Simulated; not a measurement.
# F2S2Ho2, PBE: a self-consistent calculation at fixed positions

Program: an electronic-structure code (development build), plane waves with its own PAW datasets. The cell matches entry 1532171 of the Crystallography Open Database, at 1.008 times its volume per atom.

## Input

Lengths are in Å, energies in eV and positions fractional. Keys for the starting density, mixing and convergence are left out.

```yaml
crystal:
  lattice:
    - [3.774224, 0.0, 0.0]
    - [0.0, 3.774224, 0.0]
    - [0.0, 0.0, 6.836269]
  atoms:
    - { symbol: F, position: [0.75, 0.25, 0.0] }
    - { symbol: F, position: [0.25, 0.75, 0.0] }
    - { symbol: S, position: [0.25, 0.25, 0.6448] }
    - { symbol: S, position: [0.75, 0.75, 0.3552] }
    - { symbol: Ho, position: [0.25, 0.25, 0.22861] }
    - { symbol: Ho, position: [0.75, 0.75, 0.77139] }
kpoints:
  mp_grid: { grid: [5, 5, 3], shift: [0.0, 0.0, 0.5] }
magnetization:
  spin_polarized: false
scf:
  occupations: { method: fermi_dirac }
  lower_state_search: "off"
hamiltonian:
  pseudopotentials: { kind: paw }
  xc: pbe
basis:
  ecutwfc: 420
```

## Result

- Free energy: -26065.3702 eV per cell, -4344.2284 eV per atom (its zero depends on the PAW datasets)
- Energy extrapolated to zero smearing: -26064.6816 eV per cell
- Valence electrons: 68
- k-points at the start of the run: 12
- Spin: not polarised

Electrons near each atom are the smooth valence density's integral over a sphere (radii in Å: F 0.96, S 1.32, Ho 1.40). The spheres may overlap, only waves up to 11 Å⁻¹ are summed, and the values aren't ionic charges.

| Atom | Electrons |
|---|---|
| F 1 | 6.72 |
| F 2 | 6.72 |
| S 3 | 5.37 |
| S 4 | 5.37 |
| Ho 5 | 18.85 |
| Ho 6 | 18.85 |

Long-wave Fourier components of the smooth valence density, as its integral over the cell times exp(-iG·r), in electrons:

| h k l | d, Å | Re | Im |
|---|---|---|---|
| 0 0 1 | 6.836 | 12.0 | 0.00 |
| 0 0 2 | 3.418 | -18.3 | 0.00 |
| 0 1 1 | 3.304 | -23.6 | 0.00 |
| 0 1 -1 | 3.304 | 23.6 | 0.00 |
| 1 0 1 | 3.304 | -23.6 | 0.00 |
| 1 0 -1 | 3.304 | 23.6 | 0.00 |
| 1 1 0 | 2.669 | -18.8 | 0.00 |
| 1 -1 0 | 2.669 | 18.8 | 0.00 |
| 0 1 2 | 2.534 | -9.89 | 0.00 |
| 0 1 -2 | 2.534 | 9.89 | 0.00 |
| 1 0 2 | 2.534 | -9.89 | 0.00 |
| 1 0 -2 | 2.534 | 9.89 | 0.00 |
| 1 1 1 | 2.486 | 8.80 | 0.00 |
| 1 1 -1 | 2.486 | 8.80 | 0.00 |

This state isn't known to be the ground state.
